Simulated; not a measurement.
# GeS, r2SCAN: a self-consistent calculation at fixed positions

Program: an electronic-structure code (development build), plane waves with its own PAW datasets. The cell is a known structure type with other elements put in, at an estimated volume, with no exact symmetry. It was generated, and needn't be a real material.

## Input

Lengths are in Å, energies in eV and positions fractional. Keys for the starting density, mixing and convergence are left out.

```yaml
crystal:
  lattice:
    - [-0.03638794, 2.68593215, 2.50316466]
    - [2.77627507, -0.11098842, 2.57776514]
    - [2.72544611, 2.70970367, -0.06015946]
  atoms:
    - { symbol: Ge, position: [0.965383, 0.047037, 0.011335] }
    - { symbol: S, position: [0.479702, 0.480327, 0.4804] }
kpoints:
  mp_grid: { grid: [6, 6, 6], shift: [0.0, 0.0, 0.5] }
magnetization:
  spin_polarized: false
scf:
  occupations: { method: gaussian, width: 0.094 }
  lower_state_search: "off"
hamiltonian:
  pseudopotentials: { kind: paw }
  xc: r2scan
basis:
  ecutwfc: 500
```

## Result

- Free energy: -5208.9309 eV per cell, -2604.4654 eV per atom (its zero depends on the PAW datasets)
- Energy extrapolated to zero smearing: -5208.9309 eV per cell
- Valence electrons: 20
- k-points at the start of the run: 108
- Spin: not polarised

Electrons near each atom are the smooth valence density's integral over a sphere (radii in Å: Ge 1.40, S 1.32). The spheres may overlap, only waves up to 11 Å⁻¹ are summed, and the values aren't ionic charges.

| Atom | Electrons |
|---|---|
| Ge 1 | 12.68 |
| S 2 | 5.35 |

Long-wave Fourier components of the smooth valence density, as the integral over the cell of the density times exp(-iG·r), in electrons:

| h k l | d, Å | Re | Im |
|---|---|---|---|
| 0 1 0 | 3.200 | 6.62 | -3.22 |
| 0 0 1 | 3.125 | 6.99 | -1.04 |
| 1 0 0 | 3.080 | 6.79 | 1.76 |
| 1 1 1 | 3.030 | 7.08 | -2.37 |
| 0 1 1 | 2.768 | 10.8 | -2.66 |
| 1 0 1 | 2.750 | 11.2 | 1.89 |
| 1 1 0 | 2.568 | 10.6 | -0.15 |
| 1 -1 0 | 1.982 | 7.09 | 3.55 |
| 0 1 -1 | 1.926 | 7.54 | -1.55 |
| 1 1 2 | 1.921 | 7.47 | -1.23 |
| 1 2 1 | 1.887 | 6.76 | -2.69 |
| 1 0 -1 | 1.879 | 7.18 | 1.98 |
| 2 1 1 | 1.831 | 7.17 | 0.70 |
| 1 -1 1 | 1.688 | 5.52 | 2.75 |

This state isn't known to be the ground state.
